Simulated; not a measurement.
# Rh6Cr2, r2SCAN +U: a self-consistent calculation at fixed positions

Program: an electronic-structure code (development build), plane waves with its own PAW datasets. The cell is a known structure type with other elements put in, then strained and with its atoms displaced. It was generated, and needn't be a real material.

## Input

Lengths are in Å, energies in eV and positions fractional. Keys for the starting density, mixing and convergence are left out.

```yaml
crystal:
  lattice:
    - [5.195872, 0.07388, 0.100006]
    - [-2.533954, 4.559389, -0.022658]
    - [0.079881, 0.025221, 4.258152]
  atoms:
    - { symbol: Rh, position: [0.801848, 0.648975, 0.270167] }
    - { symbol: Rh, position: [0.148219, 0.838503, 0.680255] }
    - { symbol: Rh, position: [0.342078, 0.163212, 0.241747] }
    - { symbol: Rh, position: [0.102446, 0.295868, 0.802824] }
    - { symbol: Rh, position: [0.851301, 0.168297, 0.282477] }
    - { symbol: Rh, position: [0.67307, 0.845001, 0.766849] }
    - { symbol: Cr, position: [0.316178, 0.670844, 0.254169] }
    - { symbol: Cr, position: [0.666605, 0.293975, 0.722197] }
kpoints:
  mp_grid: { grid: [4, 4, 4], shift: [0.0, 0.0, 0.0] }
magnetization:
  spin_polarized: false
scf:
  occupations: { method: fermi_dirac }
  lower_state_search: "off"
hamiltonian:
  pseudopotentials: { kind: paw }
  xc: r2scan
  hubbard:
    projectors: all-electron-ortho-atomic
    sites: [{ species: Rh, l: d, u_eff: 1.76 }]
basis:
  ecutwfc: 500
```

## Result

- Free energy: -45246.7511 eV per cell, -5655.8439 eV per atom (its zero depends on the PAW datasets)
- Energy extrapolated to zero smearing: -45246.6128 eV per cell
- Valence electrons: 130
- k-points at the start of the run: 36
- Spin: not polarised

Electrons near each atom are the smooth valence density's integral over a sphere (radii in Å: Rh 1.40, Cr 1.40). The spheres may overlap, only waves up to 11 Å⁻¹ are summed, and the values aren't ionic charges.

| Atom | Electrons |
|---|---|
| Rh 1 | 16.77 |
| Rh 2 | 16.85 |
| Rh 3 | 16.78 |
| Rh 4 | 16.96 |
| Rh 5 | 17.02 |
| Rh 6 | 16.85 |
| Cr 7 | 13.73 |
| Cr 8 | 14.02 |

Eigenvalues of the Hubbard occupation matrices (for one spin):

- Rh 1 4d: 0.79 0.81 0.83 0.84 0.86
- Rh 2 4d: 0.78 0.79 0.83 0.84 0.88
- Rh 3 4d: 0.79 0.80 0.84 0.85 0.86
- Rh 4 4d: 0.78 0.79 0.82 0.85 0.88
- Rh 5 4d: 0.77 0.81 0.82 0.84 0.88
- Rh 6 4d: 0.79 0.80 0.81 0.85 0.88

Long-wave Fourier components of the smooth valence density, as its integral over the cell times exp(-iG·r), in electrons:

| h k l | d, Å | Re | Im |
|---|---|---|---|
| 0 1 0 | 4.595 | 8.19 | -3.77 |
| 1 0 0 | 4.575 | 7.44 | 4.91 |
| 1 -1 0 | 4.467 | -0.69 | 1.93 |
| 0 0 1 | 4.256 | -5.88 | -1.84 |
| 1 0 1 | 3.178 | -4.15 | 2.32 |
| 0 1 1 | 3.140 | -2.39 | 1.23 |
| 1 -1 1 | 3.124 | 0.24 | 6.15 |
| 0 1 -1 | 3.105 | -2.11 | -10.7 |
| 1 0 -1 | 3.057 | 0.92 | -6.58 |
| 1 -1 -1 | 3.040 | 9.92 | 10.4 |
| 1 1 0 | 2.671 | -0.10 | -4.86 |
| 1 -2 0 | 2.607 | -2.96 | -2.57 |
| 2 -1 0 | 2.596 | -3.70 | 8.50 |
| 0 2 0 | 2.297 | -34.2 | -5.03 |

This state isn't known to be the ground state.
